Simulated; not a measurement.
# Si2Ag2Ir, r2SCAN: a self-consistent calculation at fixed positions

Program: an electronic-structure code (development build), plane waves with its own PAW datasets. The cell is a known structure type with other elements put in, at an estimated volume. It was generated, and needn't be a real material.

## Input

Lengths are in Å, energies in eV and positions fractional. Keys for the starting density, mixing and convergence are left out.

```yaml
crystal:
  lattice:
    - [0.0, 3.967884, 0.0]
    - [3.967884, 0.0, 0.0]
    - [1.983942, 1.983942, -5.118294]
  atoms:
    - { symbol: Si, position: [0.375, 0.375, 0.25] }
    - { symbol: Si, position: [0.625, 0.625, 0.75] }
    - { symbol: Ag, position: [0.75, 0.25, 0.5] }
    - { symbol: Ag, position: [0.25, 0.75, 0.5] }
    - { symbol: Ir, position: [0.0, 0.0, 0.0] }
kpoints:
  mp_grid: { grid: [5, 5, 4], shift: [0.0, 0.0, 0.5] }
magnetization:
  spin_polarized: false
scf:
  occupations: { method: gaussian, width: 0.0359 }
  lower_state_search: "off"
hamiltonian:
  pseudopotentials: { kind: paw }
  xc: r2scan
basis:
  ecutwfc: 500
```

## Result

- Free energy: -28429.4785 eV per cell, -5685.8957 eV per atom (its zero depends on the PAW datasets)
- Energy extrapolated to zero smearing: -28429.4770 eV per cell
- Valence electrons: 63
- k-points at the start of the run: 30
- Spin: not polarised

Electrons near each atom are the smooth valence density's integral over a sphere (radii in Å: Si 1.40, Ag 1.40, Ir 1.40). The spheres may overlap, only waves up to 11 Å⁻¹ are summed, and the values aren't ionic charges.

| Atom | Electrons |
|---|---|
| Si 1 | 3.68 |
| Si 2 | 3.68 |
| Ag 3 | 18.61 |
| Ag 4 | 18.61 |
| Ir 5 | 15.60 |

Long-wave Fourier components of the smooth valence density, as its integral over the cell times exp(-iG·r), in electrons:

| h k l | d, Å | Re | Im |
|---|---|---|---|
| 0 0 1 | 5.118 | -18.4 | 0.00 |
| 0 1 0 | 3.700 | 9.50 | 0.00 |
| 0 1 1 | 3.700 | 9.50 | 0.00 |
| 1 0 0 | 3.700 | 9.50 | 0.00 |
| 1 0 1 | 3.700 | 9.50 | 0.00 |
| 1 1 1 | 2.806 | -12.9 | 0.00 |
| 1 -1 0 | 2.806 | -13.0 | 0.00 |
| 0 1 2 | 2.587 | 9.32 | 0.00 |
| 0 1 -1 | 2.587 | 9.32 | 0.00 |
| 1 0 2 | 2.587 | 9.32 | 0.00 |
| 1 0 -1 | 2.587 | 9.32 | 0.00 |
| 0 0 2 | 2.559 | 29.4 | 0.00 |
| 1 1 0 | 2.460 | 29.1 | 0.00 |
| 1 1 2 | 2.460 | 29.1 | 0.00 |

This state isn't known to be the ground state.
